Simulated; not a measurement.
# Ti2Al2, HSE06: a self-consistent calculation at fixed positions

Program: an electronic-structure code (development build), plane waves with its own PAW datasets. The cell is a known structure type with other elements put in, at an estimated volume. It was generated, and needn't be a real material.

## Input

Lengths are in Å, energies in eV and positions fractional. Keys for the starting density, mixing and convergence are left out.

```yaml
crystal:
  lattice:
    - [3.12281649, 0.0, 0.0]
    - [-1.56140825, 2.70444037, 0.0]
    - [0.0, 0.0, 6.03927556]
  atoms:
    - { symbol: Ti, position: [0.3333, 0.6667, 0.25], spin: 1.0 }
    - { symbol: Ti, position: [0.6666, 0.3333, 0.75], spin: -1.0 }
    - { symbol: Al, position: [0.0, 0.0, 0.0] }
    - { symbol: Al, position: [0.0, 0.0, 0.5] }
kpoints:
  mp_grid: { grid: [7, 7, 3], shift: [0, 0, 0] }
magnetization:
  spin_polarized: true
scf:
  occupations: { method: fermi_dirac, width: 0.1499 }
hamiltonian:
  pseudopotentials: { kind: paw }
  xc: hse06
basis:
  ecutwfc: 420
```

## Result

- Free energy: -6070.3022 eV per cell, -1517.5756 eV per atom (its zero depends on the PAW datasets)
- Energy extrapolated to zero smearing: -6070.2548 eV per cell
- Valence electrons: 30
- k-points at the start of the run: 50
- Spin: collinear
- Total spin moment of the cell: about 0.0 μB

Electrons near each atom are the smooth valence density's integral over a sphere (radii in Å: Ti 1.40, Al 1.40). The spheres may overlap, only waves up to 11 Å⁻¹ are summed, and the values aren't ionic charges. The spin moments are the program's own, from other spheres that don't overlap.

| Atom | Electrons | Spin moment, μB |
|---|---|---|
| Ti 1 | 11.60 | 0.69 |
| Ti 2 | 11.60 | -0.69 |
| Al 3 | 3.10 | 0.00 |
| Al 4 | 3.10 | 0.00 |

Long-wave Fourier components of the smooth valence density, as its integral over the cell times exp(-iG·r), in electrons:

| h k l | d, Å | Re | Im |
|---|---|---|---|
| 0 0 2 | 3.020 | -13.6 | 0.00 |
| 0 1 0 | 2.704 | -6.02 | 0.00 |
| 1 -1 0 | 2.704 | -6.03 | 0.00 |
| 1 0 0 | 2.704 | -6.03 | 0.00 |
| 0 1 1 | 2.468 | 10.6 | 0.00 |
| 0 1 -1 | 2.468 | -10.6 | 0.00 |
| 1 -1 1 | 2.468 | 10.6 | 0.00 |
| 1 -1 -1 | 2.468 | -10.6 | 0.00 |
| 1 0 1 | 2.468 | -10.6 | 0.00 |
| 1 0 -1 | 2.468 | 10.6 | 0.00 |
| 0 1 2 | 2.015 | 4.48 | 0.00 |
| 0 1 -2 | 2.015 | 4.48 | 0.00 |
| 1 -1 2 | 2.015 | 4.48 | 0.00 |
| 1 -1 -2 | 2.015 | 4.48 | 0.00 |

This state isn't known to be the ground state.
